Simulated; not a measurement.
# Cl8Li4Cs4, PBE: a self-consistent calculation at fixed positions

Program: an electronic-structure code (development build), plane waves with its own PAW datasets. The cell is a known structure type with other elements put in, then strained and with its atoms displaced. It was generated, and needn't be a real material.

## Input

Lengths are in Å, energies in eV and positions fractional. Keys for the starting density, mixing and convergence are left out.

```yaml
crystal:
  lattice:
    - [6.490038, 0.395484, 0.071203]
    - [2.862038, -6.150258, 0.174846]
    - [0.027975, 0.203298, -9.077999]
  atoms:
    - { symbol: Cl, position: [0.635248, 0.659882, 0.779128] }
    - { symbol: Cl, position: [0.363046, 0.350584, 0.263298] }
    - { symbol: Li, position: [0.458199, 0.570317, 0.646853] }
    - { symbol: Li, position: [0.976162, 0.538241, 0.876702] }
    - { symbol: Li, position: [0.601143, 0.403118, 0.341409] }
    - { symbol: Li, position: [0.038253, 0.424669, 0.122153] }
    - { symbol: Cs, position: [0.663413, 0.173171, 0.91586] }
    - { symbol: Cs, position: [0.162123, 0.193351, 0.574769] }
    - { symbol: Cs, position: [0.343801, 0.803604, 0.069841] }
    - { symbol: Cs, position: [0.864372, 0.803658, 0.438569] }
    - { symbol: Cl, position: [0.1436, 0.715916, 0.742219] }
    - { symbol: Cl, position: [0.861214, 0.276339, 0.227761] }
    - { symbol: Cl, position: [0.586998, 0.287791, 0.568832] }
    - { symbol: Cl, position: [0.152506, 0.28447, 0.919391] }
    - { symbol: Cl, position: [0.412567, 0.686748, 0.399983] }
    - { symbol: Cl, position: [0.885328, 0.708513, 0.063082] }
kpoints:
  mp_grid: { grid: [3, 3, 2], shift: [0.0, 0.5, 0.0] }
magnetization:
  spin_polarized: false
scf:
  occupations: { method: fermi_dirac }
  lower_state_search: "off"
hamiltonian:
  pseudopotentials: { kind: paw }
  xc: pbe
basis:
  ecutwfc: 420
```

## Result

- Free energy: -32160.6526 eV per cell, -2010.0408 eV per atom (its zero depends on the PAW datasets)
- Energy extrapolated to zero smearing: -32160.6526 eV per cell
- Valence electrons: 104
- k-points at the start of the run: 10
- Spin: not polarised

Electrons near each atom are the smooth valence density's integral over a sphere (radii in Å: Cl 1.28, Li 1.40, Cs 1.40). The spheres may overlap, only waves up to 11 Å⁻¹ are summed, and the values aren't ionic charges.

| Atom | Electrons |
|---|---|
| Cl 1 | 6.36 |
| Cl 2 | 6.37 |
| Li 3 | 4.63 |
| Li 4 | 4.77 |
| Li 5 | 5.21 |
| Li 6 | 4.33 |
| Cs 7 | 6.72 |
| Cs 8 | 6.72 |
| Cs 9 | 6.73 |
| Cs 10 | 6.71 |
| Cl 11 | 6.31 |
| Cl 12 | 6.37 |
| Cl 13 | 6.38 |
| Cl 14 | 6.46 |
| Cl 15 | 6.38 |
| Cl 16 | 6.41 |

Long-wave Fourier components of the smooth valence density, as its integral over the cell times exp(-iG·r), in electrons:

| h k l | d, Å | Re | Im |
|---|---|---|---|
| 0 0 1 | 9.071 | 2.18 | 0.58 |
| 0 1 0 | 6.308 | -15.1 | -0.64 |
| 1 0 0 | 6.051 | -1.48 | -1.04 |
| 1 1 0 | 5.484 | 3.30 | 1.89 |
| 0 1 -1 | 5.293 | 3.55 | -0.05 |
| 0 1 1 | 5.072 | -3.84 | 2.51 |
| 1 0 1 | 5.058 | 10.2 | 1.10 |
| 1 0 -1 | 5.009 | 7.63 | 0.49 |
| 1 1 -1 | 4.756 | -10.5 | 0.03 |
| 1 1 1 | 4.632 | -10.2 | -5.11 |
| 0 0 2 | 4.535 | 2.51 | 2.36 |
| 0 1 -2 | 3.764 | 10.3 | 2.00 |
| 1 -1 0 | 3.736 | 2.56 | 0.08 |
| 1 0 2 | 3.648 | -1.73 | -2.44 |

This state isn't known to be the ground state.
